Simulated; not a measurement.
# NH3, r2SCAN: a self-consistent calculation at fixed positions

Program: an electronic-structure code (development build), plane waves with its own PAW datasets. The system is an isolated atom, molecule or cluster in a periodic box.

## Input

Lengths are in Å, energies in eV and positions fractional. Keys for the starting density, mixing and convergence are left out.

```yaml
crystal:
  lattice:
    - [8.924085, 0.0, 0.0]
    - [0.0, 8.393385, 0.0]
    - [0.0, 0.0, 8.779902]
  atoms:
    - { symbol: "N", position: [0.521623936, 0.554926053, 0.545713807] }
    - { symbol: H, position: [0.581393801, 0.445073947, 0.57451949] }
    - { symbol: H, position: [0.418606199, 0.518763059, 0.555698797] }
    - { symbol: H, position: [0.5367467, 0.552870131, 0.42548051] }
kpoints:
  mp_grid: { grid: [1, 1, 1], shift: [0.0, 0.0, 0.0] }
magnetization:
  spin_polarized: false
scf:
  occupations: { method: fermi_dirac, width: 0.0332 }
  lower_state_search: "off"
hamiltonian:
  pseudopotentials: { kind: paw }
  xc: r2scan
basis:
  ecutwfc: 500
```

## Result

- Free energy: -433.4186 eV per cell, -108.3547 eV per atom (its zero depends on the PAW datasets)
- Energy extrapolated to zero smearing: -433.4186 eV per cell
- Valence electrons: 8
- k-points at the start of the run: 1
- Spin: not polarised

Electrons near each atom are the smooth valence density's integral over a sphere (radii in Å: N 1.02, H 0.66). The spheres may overlap, only waves up to 11 Å⁻¹ are summed, and the values aren't ionic charges.

| Atom | Electrons |
|---|---|
| N 1 | 5.37 |
| H 2 | 0.84 |
| H 3 | 1.06 |
| H 4 | 0.89 |

Long-wave Fourier components of the smooth valence density, as its integral over the cell times exp(-iG·r), in electrons:

| h k l | d, Å | Re | Im |
|---|---|---|---|
| 1 0 0 | 8.924 | -7.34 | 0.92 |
| 0 0 1 | 8.780 | -7.15 | 1.78 |
| 0 1 0 | 8.393 | -7.10 | 1.89 |
| 1 0 1 | 6.259 | 6.39 | -2.41 |
| 1 0 -1 | 6.259 | 6.76 | 0.81 |
| 1 1 0 | 6.114 | 6.36 | -2.57 |
| 1 -1 0 | 6.114 | 6.68 | 0.99 |
| 0 1 1 | 6.067 | 6.01 | -3.27 |
| 0 1 -1 | 6.067 | 6.71 | -0.13 |
| 1 1 1 | 5.017 | -5.23 | 3.72 |
| 1 1 -1 | 5.017 | -6.19 | 0.86 |
| 1 -1 1 | 5.017 | -6.17 | 0.50 |
| 1 -1 -1 | 5.017 | -5.81 | -2.33 |
| 2 0 0 | 4.462 | 5.69 | -1.53 |

This state isn't known to be the ground state.
